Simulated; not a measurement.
# GdAu, a composed functional: a self-consistent calculation at fixed positions

Program: an electronic-structure code (development build), plane waves with its own PAW datasets. The cell is a known structure type with other elements put in, at an estimated volume. It was generated, and needn't be a real material.

## Input

Lengths are in Å, energies in eV and positions fractional. Keys for the starting density, mixing and convergence are left out.

```yaml
crystal:
  lattice:
    - [3.65987, 0.0, 0.0]
    - [0.0, 3.65987, 0.0]
    - [0.0, 0.0, 3.65987]
  atoms:
    - { symbol: Gd, position: [0.5, 0.5, 0.5], spin: 7.0 }
    - { symbol: Au, position: [0.0, 0.0, 0.0], spin: 0.0 }
kpoints:
  mp_grid: { grid: [5, 5, 5], shift: [0, 0, 0] }
magnetization:
  spin_polarized: true
scf:
  occupations: { method: fermi_dirac, width: 0.0441 }
hamiltonian:
  pseudopotentials: { kind: paw }
  xc: { preset: r2scan0, exx: 0.235 }
basis:
  ecutwfc: 500
```

## Result

- Free energy: -22506.6891 eV per cell, -11253.3445 eV per atom (its zero depends on the PAW datasets)
- Energy extrapolated to zero smearing: -22506.6881 eV per cell
- Valence electrons: 37
- k-points at the start of the run: 10
- Spin: collinear
- Total spin moment of the cell: about 7.1 μB

Electrons near each atom are the smooth valence density's integral over a sphere (radii in Å: Gd 1.40, Au 1.40). The spheres may overlap, only waves up to 11 Å⁻¹ are summed, and the values aren't ionic charges. The spin moments are the program's own, from other spheres that don't overlap.

| Atom | Electrons | Spin moment, μB |
|---|---|---|
| Gd 1 | 15.55 | 7.07 |
| Au 2 | 17.93 | -0.04 |

Long-wave Fourier components of the smooth valence density, as its integral over the cell times exp(-iG·r), in electrons:

| h k l | d, Å | Re | Im |
|---|---|---|---|
| 0 0 1 | 3.660 | 1.72 | 0.00 |
| 0 1 0 | 3.660 | 1.72 | 0.00 |
| 1 0 0 | 3.660 | 1.72 | 0.00 |
| 0 1 1 | 2.588 | 19.1 | 0.00 |
| 0 1 -1 | 2.588 | 19.1 | 0.00 |
| 1 0 1 | 2.588 | 19.1 | 0.00 |
| 1 0 -1 | 2.588 | 19.1 | 0.00 |
| 1 1 0 | 2.588 | 19.1 | 0.00 |
| 1 -1 0 | 2.588 | 19.1 | 0.00 |
| 1 1 1 | 2.113 | 0.45 | 0.00 |
| 1 1 -1 | 2.113 | 0.45 | 0.00 |
| 1 -1 1 | 2.113 | 0.45 | 0.00 |
| 1 -1 -1 | 2.113 | 0.45 | 0.00 |
| 0 0 2 | 1.830 | 11.5 | 0.00 |

This state isn't known to be the ground state.
